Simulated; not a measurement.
# Si2Ce2Cr, r2SCAN with spin-orbit coupling: a self-consistent calculation at fixed positions

Program: an electronic-structure code (development build), plane waves with its own PAW datasets. The cell is a known structure type with other elements put in, at an estimated volume. It was generated, and needn't be a real material.

## Input

Lengths are in Å, energies in eV and positions fractional. Keys for the starting density, mixing and convergence are left out.

```yaml
crystal:
  lattice:
    - [0.0, 0.0, 4.070233]
    - [4.353139, -2.888358, 2.035116]
    - [4.353139, 2.888358, -2.035116]
  atoms:
    - { symbol: Si, position: [0.7898, 0.7102, 0.2898] }
    - { symbol: Si, position: [0.2102, 0.2898, 0.7102] }
    - { symbol: Ce, position: [0.5, 0.71145, 0.71145], spin: 1, spin_axis: [0.77643, 0.51517, -0.36298] }
    - { symbol: Ce, position: [0.5, 0.28855, 0.28855], spin: -1, spin_axis: [0.77643, 0.51517, -0.36298] }
    - { symbol: Cr, position: [0.0, 0.0, 0.0], spin: 3, spin_axis: [0.77643, 0.51517, -0.36298] }
kpoints:
  mp_grid: { grid: [5, 4, 4], shift: [0.0, 0.5, 0.5] }
magnetization:
  noncollinear: true
  spin_orbit: true
scf:
  occupations: { method: fermi_dirac }
hamiltonian:
  pseudopotentials: { kind: paw_fr }
  xc: r2scan
basis:
  ecutwfc: 500
```

## Result

- Free energy: -17812.1206 eV per cell, -3562.4241 eV per atom (its zero depends on the PAW datasets)
- Energy extrapolated to zero smearing: -17812.0056 eV per cell
- Valence electrons: 46
- k-points at the start of the run: 80
- Spin: spinor wavefunctions
- Total spin moment of the cell: about (1.1, 0.7, -0.5) μB

Electrons near each atom are the smooth valence density's integral over a sphere (radii in Å: Si 1.40, Ce 1.40, Cr 1.40). The spheres may overlap, only waves up to 11 Å⁻¹ are summed, and the values aren't ionic charges. The spin moments are the program's own, under a smooth weight round each atom that overlaps its neighbours', so an atom can show some of a neighbour's spin and they needn't add up to the total.

| Atom | Electrons | Spin moment (x, y, z), μB |
|---|---|---|
| Si 1 | 3.58 | -0.02, -0.02, 0.01 |
| Si 2 | 3.58 | -0.02, -0.01, 0.01 |
| Ce 3 | 9.41 | -0.52, -0.34, 0.24 |
| Ce 4 | 9.41 | -0.52, -0.34, 0.24 |
| Cr 5 | 13.18 | 2.37, 1.57, -1.11 |

Long-wave Fourier components of the smooth valence density, as its integral over the cell times exp(-iG·r), in electrons:

| h k l | d, Å | Re | Im |
|---|---|---|---|
| 0 0 1 | 4.814 | 6.68 | 0.00 |
| 0 1 0 | 4.814 | 6.68 | 0.00 |
| 0 1 1 | 4.353 | 2.85 | 0.00 |
| 1 0 -1 | 3.687 | 9.96 | 0.00 |
| 1 1 0 | 3.687 | 9.96 | 0.00 |
| 1 0 0 | 3.327 | 0.07 | 0.00 |
| 1 1 -1 | 3.327 | 0.07 | 0.00 |
| 0 1 -1 | 2.888 | 15.7 | 0.00 |
| 1 1 1 | 2.643 | 15.1 | 0.00 |
| 1 -1 -1 | 2.643 | 15.1 | 0.00 |
| 1 0 -2 | 2.643 | 15.1 | 0.00 |
| 1 2 0 | 2.643 | 15.1 | 0.00 |
| 0 1 2 | 2.593 | 12.7 | 0.00 |
| 0 2 1 | 2.593 | 12.7 | 0.00 |

This state isn't known to be the ground state. An open f shell has many self-consistent states, and a run often ends in a higher one.
